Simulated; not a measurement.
# Cd2S4O10, r2SCAN: a self-consistent calculation at fixed positions

Program: an electronic-structure code (development build), plane waves with its own PAW datasets. The cell is a known structure type with other elements put in, at an estimated volume. It was generated, and needn't be a real material.

## Input

Lengths are in Å, energies in eV and positions fractional. Keys for the starting density, mixing and convergence are left out.

```yaml
crystal:
  lattice:
    - [3.865126, 5.452313, 0.0]
    - [3.865126, -5.452313, 0.0]
    - [2.845289, 0.0, -5.0537]
  atoms:
    - { symbol: Cd, position: [0.58867, 0.41133, 0.75] }
    - { symbol: Cd, position: [0.41133, 0.58867, 0.25] }
    - { symbol: S, position: [0.28494, 0.00388, 0.38141] }
    - { symbol: S, position: [0.99612, 0.71506, 0.11859] }
    - { symbol: S, position: [0.71506, 0.99612, 0.61859] }
    - { symbol: S, position: [0.00388, 0.28494, 0.88141] }
    - { symbol: O, position: [0.4752, 0.9204, 0.2771] }
    - { symbol: O, position: [0.0796, 0.5248, 0.2229] }
    - { symbol: O, position: [0.5248, 0.0796, 0.7229] }
    - { symbol: O, position: [0.9204, 0.4752, 0.7771] }
    - { symbol: O, position: [0.4043, 0.2749, 0.1825] }
    - { symbol: O, position: [0.7251, 0.5957, 0.3175] }
    - { symbol: O, position: [0.5957, 0.7251, 0.8175] }
    - { symbol: O, position: [0.2749, 0.4043, 0.6825] }
    - { symbol: O, position: [0.0865, 0.9135, 0.25] }
    - { symbol: O, position: [0.9135, 0.0865, 0.75] }
kpoints:
  mp_grid: { grid: [3, 3, 4], shift: [0.0, 0.0, 0.0] }
magnetization:
  spin_polarized: false
scf:
  occupations: { method: fermi_dirac }
  lower_state_search: "off"
hamiltonian:
  pseudopotentials: { kind: paw }
  xc: r2scan
basis:
  ecutwfc: 500
```

## Result

- Free energy: -25836.9102 eV per cell, -1614.8069 eV per atom (its zero depends on the PAW datasets)
- Energy extrapolated to zero smearing: -25836.9102 eV per cell
- Valence electrons: 124
- k-points at the start of the run: 14
- Spin: not polarised

Electrons near each atom are the smooth valence density's integral over a sphere (radii in Å: Cd 1.40, S 1.32, O 0.95). The spheres may overlap, only waves up to 11 Å⁻¹ are summed, and the values aren't ionic charges.

| Atom | Electrons |
|---|---|
| Cd 1 | 18.84 |
| Cd 2 | 18.84 |
| S 3 | 6.83 |
| S 4 | 6.83 |
| S 5 | 6.83 |
| S 6 | 6.83 |
| O 7 | 5.80 |
| O 8 | 5.80 |
| O 9 | 5.80 |
| O 10 | 5.80 |
| O 11 | 5.83 |
| O 12 | 5.83 |
| O 13 | 5.83 |
| O 14 | 5.83 |
| O 15 | 5.80 |
| O 16 | 5.80 |

Long-wave Fourier components of the smooth valence density, as its integral over the cell times exp(-iG·r), in electrons:

| h k l | d, Å | Re | Im |
|---|---|---|---|
| 0 1 0 | 5.731 | -25.4 | 0.00 |
| 1 0 0 | 5.731 | -25.4 | 0.00 |
| 1 -1 0 | 5.452 | 11.4 | 0.00 |
| 0 1 1 | 4.952 | 23.3 | 0.00 |
| 1 0 1 | 4.952 | -23.3 | 0.00 |
| 1 -1 1 | 3.706 | 3.92 | 0.00 |
| 1 -1 -1 | 3.706 | -3.92 | 0.00 |
| 1 1 0 | 3.368 | 12.5 | 0.00 |
| 1 -2 0 | 3.199 | -3.69 | 0.00 |
| 2 -1 0 | 3.199 | -3.69 | 0.00 |
| 0 1 -1 | 3.188 | -29.7 | 0.00 |
| 1 0 -1 | 3.188 | 29.7 | 0.00 |
| 0 2 1 | 3.111 | -30.0 | 0.00 |
| 2 0 1 | 3.111 | 30.0 | 0.00 |

This state isn't known to be the ground state.
